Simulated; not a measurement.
# Ba2Mg2F8, BLYP: a self-consistent calculation at fixed positions

Program: an electronic-structure code (development build), plane waves with its own PAW datasets. The cell matches entry 2104451 of the Crystallography Open Database, at 0.974 times its volume per atom.

## Input

Lengths are in Å, energies in eV and positions fractional. Keys for the starting density, mixing and convergence are left out.

```yaml
crystal:
  lattice:
    - [4.091753, 0.0, 0.0]
    - [2.045876, -7.194531, 0.0]
    - [0.0, 0.0, -5.769956]
  atoms:
    - { symbol: Ba, position: [0.85166, 0.29668, 0.4658] }
    - { symbol: Ba, position: [0.14834, 0.70332, 0.9658] }
    - { symbol: Mg, position: [0.41447, 0.17106, 0.0] }
    - { symbol: Mg, position: [0.58553, 0.82894, 0.5] }
    - { symbol: F, position: [0.3045, 0.391, 0.1955] }
    - { symbol: F, position: [0.6955, 0.609, 0.6955] }
    - { symbol: F, position: [0.3347, 0.3306, 0.735] }
    - { symbol: F, position: [0.6653, 0.6694, 0.235] }
    - { symbol: F, position: [0.4755, 0.049, 0.3108] }
    - { symbol: F, position: [0.5245, 0.951, 0.8108] }
    - { symbol: F, position: [0.9211, 0.1578, 0.0092] }
    - { symbol: F, position: [0.0789, 0.8422, 0.5092] }
kpoints:
  mp_grid: { grid: [5, 3, 3], shift: [0.5, 0.5, 0.0] }
magnetization:
  spin_polarized: false
scf:
  occupations: { method: fermi_dirac, width: 0.1067 }
  lower_state_search: "off"
hamiltonian:
  pseudopotentials: { kind: paw }
  xc: blyp
basis:
  ecutwfc: 420
```

## Result

- Free energy: -22300.3075 eV per cell, -1858.3590 eV per atom (its zero depends on the PAW datasets)
- Energy extrapolated to zero smearing: -22300.3075 eV per cell
- Valence electrons: 96
- k-points at the start of the run: 16
- Spin: not polarised

Electrons near each atom are the smooth valence density's integral over a sphere (radii in Å: Ba 1.40, Mg 1.40, F 0.96). The spheres may overlap, only waves up to 11 Å⁻¹ are summed, and the values aren't ionic charges.

| Atom | Electrons |
|---|---|
| Ba 1 | 7.36 |
| Ba 2 | 7.36 |
| Mg 3 | 10.08 |
| Mg 4 | 10.08 |
| F 5 | 6.76 |
| F 6 | 6.76 |
| F 7 | 6.76 |
| F 8 | 6.76 |
| F 9 | 6.77 |
| F 10 | 6.77 |
| F 11 | 6.74 |
| F 12 | 6.74 |

Long-wave Fourier components of the smooth valence density, as its integral over the cell times exp(-iG·r), in electrons:

| h k l | d, Å | Re | Im |
|---|---|---|---|
| 0 1 0 | 7.194 | 7.30 | 0.00 |
| 0 1 1 | 4.501 | -3.11 | -14.3 |
| 0 1 -1 | 4.501 | 3.11 | -14.3 |
| 1 0 0 | 3.936 | -19.1 | 0.00 |
| 1 1 0 | 3.936 | -19.1 | 0.00 |
| 0 2 0 | 3.597 | -15.0 | 0.00 |
| 1 0 1 | 3.251 | -0.30 | -10.3 |
| 1 0 -1 | 3.251 | 0.30 | -10.3 |
| 1 1 1 | 3.251 | 0.30 | 10.3 |
| 1 1 -1 | 3.251 | -0.30 | 10.3 |
| 1 2 0 | 3.113 | 5.48 | 0.00 |
| 1 -1 0 | 3.113 | 5.48 | 0.00 |
| 0 2 1 | 3.053 | -4.90 | -20.9 |
| 0 2 -1 | 3.053 | 4.90 | -20.9 |

This state isn't known to be the ground state.
